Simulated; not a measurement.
# LaBi, HSE06: a self-consistent calculation at fixed positions

Program: an electronic-structure code (development build), plane waves with its own PAW datasets. The cell is a known structure type with other elements put in, at an estimated volume. It was generated, and needn't be a real material.

## Input

Lengths are in Å, energies in eV and positions fractional. Keys for the starting density, mixing and convergence are left out.

```yaml
crystal:
  lattice:
    - [0.0, 3.278929, 3.278929]
    - [3.278929, 0.0, 3.278929]
    - [3.278929, 3.278929, 0.0]
  atoms:
    - { symbol: La, position: [0.0, 0.0, 0.0] }
    - { symbol: Bi, position: [0.5, 0.5, 0.5] }
kpoints:
  mp_grid: { grid: [3, 3, 3], shift: [0, 0, 0] }
magnetization:
  spin_polarized: false
scf:
  occupations: { method: fermi_dirac }
hamiltonian:
  pseudopotentials: { kind: paw }
  xc: hse06
basis:
  ecutwfc: 420
```

## Result

The hybrid ran on the mesh above. Its free energy and density were then corrected to a 5×5×5 mesh, by adding the change that a PBE run showed between the two meshes.

- Free energy: -18657.3506 eV per cell, -9328.6753 eV per atom (its zero depends on the PAW datasets)
- Valence electrons: 26
- k-points at the start of the run: 4
- Spin: not polarised

Electrons near each atom are the smooth valence density's integral over a sphere (radii in Å: La 1.40, Bi 1.40). The spheres may overlap, only waves up to 11 Å⁻¹ are summed, and the values aren't ionic charges.

| Atom | Electrons |
|---|---|
| La 1 | 8.11 |
| Bi 2 | 13.08 |

Long-wave Fourier components of the smooth valence density, as its integral over the cell times exp(-iG·r), in electrons:

| h k l | d, Å | Re | Im |
|---|---|---|---|
| 0 1 0 | 3.786 | -4.41 | 0.00 |
| 1 0 0 | 3.786 | -4.41 | 0.00 |
| 1 1 1 | 3.786 | -4.41 | 0.00 |
| 0 0 1 | 3.786 | -4.41 | 0.00 |
| 1 1 0 | 3.279 | 13.2 | 0.00 |
| 0 1 1 | 3.279 | 13.2 | 0.00 |
| 1 0 1 | 3.279 | 13.2 | 0.00 |
| 1 -1 0 | 2.319 | 7.85 | 0.00 |
| 0 1 -1 | 2.319 | 7.85 | 0.00 |
| 1 0 -1 | 2.319 | 7.85 | 0.00 |
| 1 2 1 | 2.319 | 7.85 | 0.00 |
| 2 1 1 | 2.319 | 7.85 | 0.00 |
| 1 1 2 | 2.319 | 7.85 | 0.00 |
| 0 2 1 | 1.977 | -2.79 | 0.00 |

This state isn't known to be the ground state.
